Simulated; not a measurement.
# CaPb3, r2SCAN: a self-consistent calculation at fixed positions

Program: an electronic-structure code (development build), plane waves with its own PAW datasets. The cell is strained, with displaced atoms. It was generated, and needn't be a real material.

## Input

Lengths are in Å, energies in eV and positions fractional. Keys for the starting density, mixing and convergence are left out.

```yaml
crystal:
  lattice:
    - [4.836636, -0.133347, 0.051682]
    - [-0.133347, 4.990912, 0.015795]
    - [0.051682, 0.015795, 5.090546]
  atoms:
    - { symbol: Ca, position: [0.001642, 0.999241, 0.006906] }
    - { symbol: Pb, position: [0.011244, 0.496678, 0.50607] }
    - { symbol: Pb, position: [0.496407, 0.987827, 0.491111] }
    - { symbol: Pb, position: [0.49802, 0.504672, 0.008727] }
kpoints:
  mp_grid: { grid: [4, 4, 4], shift: [0.5, 0.0, 0.0] }
magnetization:
  spin_polarized: false
scf:
  occupations: { method: fermi_dirac }
  lower_state_search: "off"
hamiltonian:
  pseudopotentials: { kind: paw }
  xc: r2scan
basis:
  ecutwfc: 500
```

## Result

- Free energy: -37585.7530 eV per cell, -9396.4382 eV per atom (its zero depends on the PAW datasets)
- Energy extrapolated to zero smearing: -37585.7175 eV per cell
- Valence electrons: 52
- k-points at the start of the run: 32
- Spin: not polarised

Electrons near each atom are the smooth valence density's integral over a sphere (radii in Å: Ca 1.40, Pb 1.40). The spheres may overlap, only waves up to 11 Å⁻¹ are summed, and the values aren't ionic charges.

| Atom | Electrons |
|---|---|
| Ca 1 | 8.36 |
| Pb 2 | 12.00 |
| Pb 3 | 12.01 |
| Pb 4 | 12.02 |

Long-wave Fourier components of the smooth valence density, as its integral over the cell times exp(-iG·r), in electrons:

| h k l | d, Å | Re | Im |
|---|---|---|---|
| 0 0 1 | 5.090 | -3.23 | -1.14 |
| 0 1 0 | 4.985 | -3.24 | 0.96 |
| 1 0 0 | 4.831 | -3.20 | -1.21 |
| 0 1 1 | 3.574 | -2.45 | -0.82 |
| 1 -1 0 | 3.567 | -2.48 | 1.55 |
| 0 1 -1 | 3.549 | -2.55 | 0.42 |
| 1 0 1 | 3.541 | -2.49 | 1.66 |
| 1 0 -1 | 3.467 | -2.46 | -0.38 |
| 1 1 0 | 3.379 | -2.37 | -0.59 |
| 1 -1 1 | 2.936 | 27.3 | -1.35 |
| 1 -1 -1 | 2.907 | 27.0 | -0.32 |
| 1 1 1 | 2.841 | 26.2 | -0.30 |
| 1 1 -1 | 2.790 | 25.8 | 0.67 |
| 0 0 2 | 2.545 | 23.2 | -0.90 |

This state isn't known to be the ground state.
